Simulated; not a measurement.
# O4Au2Rb2Na3, r2SCAN: a self-consistent calculation at fixed positions

Program: an electronic-structure code (development build), plane waves with its own PAW datasets. The cell is a crystal's, with a point defect. It was generated, and needn't be a real material.

## Input

Lengths are in Å, energies in eV and positions fractional. Keys for the starting density, mixing and convergence are left out.

```yaml
crystal:
  lattice:
    - [10.131478, 0.0145, -0.086427]
    - [0.008165, 5.626335, -0.014717]
    - [-0.035575, -0.010758, 4.12148]
  atoms:
    - { symbol: O, position: [0.65251, 0.287404, 0.511133] }
    - { symbol: O, position: [0.351386, 0.695401, 0.510068] }
    - { symbol: O, position: [0.167718, 0.216669, 0.021548] }
    - { symbol: O, position: [0.836483, 0.782368, 0.000823] }
    - { symbol: Au, position: [0.496899, 0.506468, 0.489949] }
    - { symbol: Au, position: [0.997305, 0.002514, 0.021228] }
    - { symbol: Rb, position: [0.493848, 0.000556, 0.007501] }
    - { symbol: Rb, position: [0.002749, 0.504734, 0.506176] }
    - { symbol: Na, position: [0.720006, 0.415271, 0.998067] }
    - { symbol: Na, position: [0.274967, 0.584732, 0.013609] }
    - { symbol: Na, position: [0.777971, 0.923975, 0.518175] }
kpoints:
  mp_grid: { grid: [2, 3, 5], shift: [0.5, 0.5, 0.5] }
magnetization:
  spin_polarized: false
scf:
  occupations: { method: fermi_dirac }
  lower_state_search: "off"
hamiltonian:
  pseudopotentials: { kind: paw }
  xc: r2scan
basis:
  ecutwfc: 500
```

## Result

- Free energy: -39623.3459 eV per cell, -3602.1224 eV per atom (its zero depends on the PAW datasets)
- Energy extrapolated to zero smearing: -39623.2119 eV per cell
- Valence electrons: 107
- k-points at the start of the run: 15
- Spin: not polarised

Electrons near each atom are the smooth valence density's integral over a sphere (radii in Å: O 0.95, Au 1.40, Rb 1.40, Na 1.40). The spheres may overlap, only waves up to 11 Å⁻¹ are summed, and the values aren't ionic charges.

| Atom | Electrons |
|---|---|
| O 1 | 5.63 |
| O 2 | 5.71 |
| O 3 | 5.47 |
| O 4 | 5.60 |
| Au 5 | 18.34 |
| Au 6 | 17.88 |
| Rb 7 | 7.47 |
| Rb 8 | 7.47 |
| Na 9 | 8.40 |
| Na 10 | 8.38 |
| Na 11 | 8.40 |

Long-wave Fourier components of the smooth valence density, as its integral over the cell times exp(-iG·r), in electrons:

| h k l | d, Å | Re | Im |
|---|---|---|---|
| 1 0 0 | 10.130 | -2.36 | 7.90 |
| 0 1 0 | 5.626 | -7.45 | 4.01 |
| 2 0 0 | 5.065 | 13.5 | 3.87 |
| 1 1 0 | 4.925 | 28.4 | 7.80 |
| 1 -1 0 | 4.913 | 21.6 | 7.36 |
| 0 0 1 | 4.121 | 7.26 | -2.64 |
| 1 0 -1 | 3.840 | 26.5 | -5.71 |
| 1 0 1 | 3.795 | 22.1 | -7.74 |
| 2 1 0 | 3.770 | -16.3 | 0.45 |
| 2 -1 0 | 3.759 | 27.3 | 4.81 |
| 3 0 0 | 3.377 | 3.05 | -6.41 |
| 0 1 -1 | 3.333 | 21.8 | -3.31 |
| 0 1 1 | 3.316 | 20.5 | -4.21 |
| 2 0 -1 | 3.224 | -7.65 | 0.48 |

This state isn't known to be the ground state.
